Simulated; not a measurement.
# C3OCl6, r2SCAN: a self-consistent calculation at fixed positions

Program: an electronic-structure code (development build), plane waves with its own PAW datasets. The system is an isolated atom, molecule or cluster in a periodic box.

## Input

Lengths are in Å, energies in eV and positions fractional. Keys for the starting density, mixing and convergence are left out.

```yaml
crystal:
  lattice:
    - [13.610242, 0.0, 0.0]
    - [0.0, 14.489187, 0.0]
    - [0.0, 0.0, 15.926465]
  atoms:
    - { symbol: C, position: [0.434314358, 0.535240662, 0.525093494] }
    - { symbol: O, position: [0.455302216, 0.528501332, 0.438662292] }
    - { symbol: C, position: [0.556541744, 0.525582522, 0.422905402] }
    - { symbol: C, position: [0.404567373, 0.46397361, 0.569210742] }
    - { symbol: Cl, position: [0.444818935, 0.646956702, 0.574657214] }
    - { symbol: Cl, position: [0.62415728, 0.459842815, 0.497833915] }
    - { symbol: Cl, position: [0.571464286, 0.469596326, 0.321183025] }
    - { symbol: Cl, position: [0.606867164, 0.637674391, 0.414784029] }
    - { symbol: Cl, position: [0.392637866, 0.353043298, 0.518592957] }
    - { symbol: Cl, position: [0.37584272, 0.470934995, 0.678816975] }
kpoints:
  mp_grid: { grid: [1, 1, 1], shift: [0.0, 0.0, 0.0] }
magnetization:
  spin_polarized: false
scf:
  occupations: { method: methfessel_paxton, width: 0.0179 }
  lower_state_search: "off"
hamiltonian:
  pseudopotentials: { kind: paw }
  xc: r2scan
basis:
  ecutwfc: 500
```

## Result

- Free energy: -7823.7116 eV per cell, -782.3712 eV per atom (its zero depends on the PAW datasets)
- Energy extrapolated to zero smearing: -7823.7116 eV per cell
- Valence electrons: 60
- k-points at the start of the run: 1
- Spin: not polarised

Electrons near each atom are the smooth valence density's integral over a sphere (radii in Å: C 1.06, O 0.95, Cl 1.28). The spheres may overlap, only waves up to 11 Å⁻¹ are summed, and the values aren't ionic charges.

| Atom | Electrons |
|---|---|
| C 1 | 4.67 |
| O 2 | 5.97 |
| C 3 | 4.41 |
| C 4 | 4.34 |
| Cl 5 | 6.28 |
| Cl 6 | 6.35 |
| Cl 7 | 6.29 |
| Cl 8 | 6.36 |
| Cl 9 | 6.27 |
| Cl 10 | 6.28 |

Long-wave Fourier components of the smooth valence density, as the integral over the cell of the density times exp(-iG·r), in electrons:

| h k l | d, Å | Re | Im |
|---|---|---|---|
| 0 0 1 | 15.927 | -47.8 | -1.51 |
| 0 1 0 | 14.489 | -49.7 | 2.61 |
| 1 0 0 | 13.610 | -48.6 | -3.41 |
| 0 1 1 | 10.718 | 40.5 | -0.83 |
| 0 1 -1 | 10.718 | 37.2 | -4.42 |
| 1 0 1 | 10.347 | 50.4 | 4.80 |
| 1 0 -1 | 10.347 | 27.3 | 0.14 |
| 1 1 0 | 9.920 | 36.5 | -0.95 |
| 1 -1 0 | 9.920 | 44.1 | 5.50 |
| 1 1 1 | 8.420 | -39.0 | -0.31 |
| 1 1 -1 | 8.420 | -17.9 | 3.91 |
| 1 -1 1 | 8.420 | -43.9 | -7.66 |
| 1 -1 -1 | 8.420 | -26.0 | -1.25 |
| 0 0 2 | 7.963 | 23.2 | 2.21 |

This state isn't known to be the ground state.
